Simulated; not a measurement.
# GaBO4Si, r2SCAN: a self-consistent calculation at fixed positions

Program: an electronic-structure code (development build), plane waves with its own PAW datasets. The cell is a known structure type with other elements put in, at an estimated volume. It was generated, and needn't be a real material.

## Input

Lengths are in Å, energies in eV and positions fractional. Keys for the starting density, mixing and convergence are left out.

```yaml
crystal:
  lattice:
    - [0.0, 4.452963, 0.0]
    - [4.452963, 0.0, 0.0]
    - [2.226482, 2.226482, -3.446288]
  atoms:
    - { symbol: Ga, position: [0.5, 0.5, 0.0] }
    - { symbol: B, position: [0.75, 0.25, 0.5] }
    - { symbol: O, position: [0.283, 0.3984, 0.743] }
    - { symbol: O, position: [0.6016, 0.026, 0.257] }
    - { symbol: O, position: [0.974, 0.8586, 0.743] }
    - { symbol: O, position: [0.1414, 0.717, 0.257] }
    - { symbol: Si, position: [0.0, 0.0, 0.0] }
kpoints:
  mp_grid: { grid: [5, 5, 5], shift: [0.0, 0.0, 0.0] }
magnetization:
  spin_polarized: false
scf:
  occupations: { method: tetrahedron }
  lower_state_search: "off"
hamiltonian:
  pseudopotentials: { kind: paw }
  xc: r2scan
total_charge: -1
basis:
  ecutwfc: 500
```

## Result

- Free energy: -6845.5013 eV per cell, -977.9288 eV per atom (its zero depends on the PAW datasets)
- Valence electrons: 45
- k-points at the start of the run: 21
- Spin: not polarised

Electrons near each atom are the smooth valence density's integral over a sphere (radii in Å: Ga 1.40, B 1.15, O 0.95, Si 1.40). The spheres may overlap, only waves up to 11 Å⁻¹ are summed, and the values aren't ionic charges.

| Atom | Electrons |
|---|---|
| Ga 1 | 12.29 |
| B 2 | 2.33 |
| O 3 | 5.86 |
| O 4 | 5.86 |
| O 5 | 5.86 |
| O 6 | 5.86 |
| Si 7 | 7.26 |

Long-wave Fourier components of the smooth valence density, as its integral over the cell times exp(-iG·r), in electrons:

| h k l | d, Å | Re | Im |
|---|---|---|---|
| 0 1 0 | 3.740 | -5.32 | 3.35 |
| 1 0 0 | 3.740 | -5.32 | -3.35 |
| 0 1 1 | 3.740 | -5.32 | -3.35 |
| 1 0 1 | 3.740 | -5.32 | 3.35 |
| 0 0 1 | 3.446 | 8.63 | 0.00 |
| 1 1 1 | 3.149 | 7.53 | 0.00 |
| 1 -1 0 | 3.149 | 7.53 | 0.00 |
| 1 1 0 | 2.325 | 8.89 | 12.1 |
| 1 -1 1 | 2.325 | 8.89 | 12.1 |
| 1 -1 -1 | 2.325 | 8.89 | -12.1 |
| 1 1 2 | 2.325 | 8.89 | -12.1 |
| 0 2 1 | 2.227 | -0.91 | 0.00 |
| 2 0 1 | 2.227 | -0.91 | 0.00 |
| 0 1 2 | 2.042 | -9.08 | -3.29 |

This state isn't known to be the ground state.
